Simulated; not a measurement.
# NaSe, r2SCAN: a self-consistent calculation at fixed positions

Program: an electronic-structure code (development build), plane waves with its own PAW datasets. The cell is a known structure type with other elements put in, at an estimated volume. It was generated, and needn't be a real material.

## Input

Lengths are in Å, energies in eV and positions fractional. Keys for the starting density, mixing and convergence are left out.

```yaml
crystal:
  lattice:
    - [4.11703, 0.0, 0.0]
    - [1.536935, 3.819397, 0.0]
    - [1.536935, 1.038233, 3.67557]
  atoms:
    - { symbol: Na, position: [0.0, 0.0, 0.0] }
    - { symbol: Se, position: [0.5, 0.5, 0.5] }
kpoints:
  mp_grid: { grid: [5, 5, 5], shift: [0.0, 0.0, 0.0] }
magnetization:
  spin_polarized: false
scf:
  occupations: { method: fermi_dirac }
  lower_state_search: "off"
hamiltonian:
  pseudopotentials: { kind: paw }
  xc: r2scan
basis:
  ecutwfc: 500
```

## Result

- Free energy: -6967.8494 eV per cell, -3483.9247 eV per atom (its zero depends on the PAW datasets)
- Energy extrapolated to zero smearing: -6967.8080 eV per cell
- Valence electrons: 25
- k-points at the start of the run: 19
- Spin: not polarised

Electrons near each atom are the smooth valence density's integral over a sphere (radii in Å: Na 1.40, Se 1.40). The spheres may overlap, only waves up to 11 Å⁻¹ are summed, and the values aren't ionic charges.

| Atom | Electrons |
|---|---|
| Na 1 | 8.24 |
| Se 2 | 14.74 |

Long-wave Fourier components of the smooth valence density, as its integral over the cell times exp(-iG·r), in electrons:

| h k l | d, Å | Re | Im |
|---|---|---|---|
| 0 0 1 | 3.676 | -5.07 | 0.00 |
| 1 0 0 | 3.676 | -5.07 | 0.00 |
| 0 1 0 | 3.676 | -5.07 | 0.00 |
| 1 1 1 | 3.141 | -4.46 | 0.00 |
| 0 1 1 | 3.046 | 17.6 | 0.00 |
| 1 0 1 | 3.046 | 17.6 | 0.00 |
| 1 1 0 | 3.046 | 17.6 | 0.00 |
| 0 1 -1 | 2.305 | 14.6 | 0.00 |
| 1 0 -1 | 2.305 | 14.6 | 0.00 |
| 1 -1 0 | 2.305 | 14.6 | 0.00 |
| 1 1 2 | 2.029 | 13.3 | 0.00 |
| 2 1 1 | 2.029 | 13.3 | 0.00 |
| 1 2 1 | 2.029 | 13.3 | 0.00 |
| 1 1 -1 | 1.952 | -2.25 | 0.00 |

This state isn't known to be the ground state.
